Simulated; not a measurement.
# C2As2Cd2Se6, RPBE: a self-consistent calculation at fixed positions

Program: an electronic-structure code (development build), plane waves with its own PAW datasets. The cell is a slab in vacuum. It was generated, and needn't be a real material.

## Input

Lengths are in Å, energies in eV and positions fractional. Keys for the starting density, mixing and convergence are left out.

```yaml
crystal:
  lattice:
    - [9.189895, 0.0, 0.0]
    - [0.094065, -10.261317, 0.0]
    - [0.0, 0.0, 19.25478853]
  atoms:
    - { symbol: C, position: [0.860883, 0.008515, 0.50255396] }
    - { symbol: C, position: [0.862191, 0.499544, 0.49625123] }
    - { symbol: As, position: [0.445603, 0.760799, 0.46196611] }
    - { symbol: As, position: [0.293979, 0.247253, 0.53066084] }
    - { symbol: Cd, position: [0.041385, 0.750751, 0.44144863] }
    - { symbol: Cd, position: [0.682641, 0.258509, 0.55855137] }
    - { symbol: Se, position: [0.792647, 0.755536, 0.46950844] }
    - { symbol: Se, position: [0.957822, 0.263765, 0.52849363] }
    - { symbol: Se, position: [0.143367, 0.949633, 0.47764059] }
    - { symbol: Se, position: [0.583075, 0.453848, 0.51674366] }
    - { symbol: Se, position: [0.570879, 0.047674, 0.52130731] }
    - { symbol: Se, position: [0.142693, 0.542831, 0.48455819] }
kpoints:
  mp_grid: { grid: [2, 2, 1], shift: [0.5, 0.0, 0.0] }
magnetization:
  spin_polarized: false
scf:
  occupations: { method: gaussian, width: 0.0401 }
  lower_state_search: "off"
hamiltonian:
  pseudopotentials: { kind: paw }
  xc: rpbe
efield:
  axis: 3
  dipole_correction: true
  amplitude: 0.127
basis:
  ecutwfc: 420
```

## Result

- Free energy: -59586.4655 eV per cell, -4965.5388 eV per atom (its zero depends on the PAW datasets)
- Energy extrapolated to zero smearing: -59586.4592 eV per cell
- Valence electrons: 174
- k-points at the start of the run: 2
- Spin: not polarised

Electrons near each atom are the smooth valence density's integral over a sphere (radii in Å: C 1.06, As 1.40, Cd 1.40, Se 1.40). The spheres may overlap, only waves up to 11 Å⁻¹ are summed, and the values aren't ionic charges.

| Atom | Electrons |
|---|---|
| C 1 | 2.89 |
| C 2 | 2.92 |
| As 3 | 13.32 |
| As 4 | 13.32 |
| Cd 5 | 19.00 |
| Cd 6 | 18.87 |
| Se 7 | 14.84 |
| Se 8 | 14.71 |
| Se 9 | 14.82 |
| Se 10 | 14.84 |
| Se 11 | 14.73 |
| Se 12 | 14.75 |

Long-wave Fourier components of the smooth valence density, as its integral over the cell times exp(-iG·r), in electrons:

| h k l | d, Å | Re | Im |
|---|---|---|---|
| 0 0 1 | 19.255 | -168 | -0.93 |
| 0 1 0 | 10.261 | -0.77 | -0.18 |
| 0 0 2 | 9.627 | 150 | 1.66 |
| 1 0 0 | 9.190 | 8.89 | 8.69 |
| 0 1 1 | 9.056 | 28.0 | -0.60 |
| 0 1 -1 | 9.056 | -26.3 | 1.34 |
| 1 0 1 | 8.293 | -17.0 | -18.3 |
| 1 0 -1 | 8.293 | 0.41 | 2.51 |
| 0 1 2 | 7.021 | -51.4 | 0.91 |
| 0 1 -2 | 7.021 | 49.3 | -2.68 |
| 1 1 0 | 6.877 | 10.9 | 16.3 |
| 1 -1 0 | 6.815 | -15.3 | -20.5 |
| 1 0 2 | 6.647 | 22.6 | 24.9 |
| 1 0 -2 | 6.647 | -9.29 | -13.4 |

This state isn't known to be the ground state.
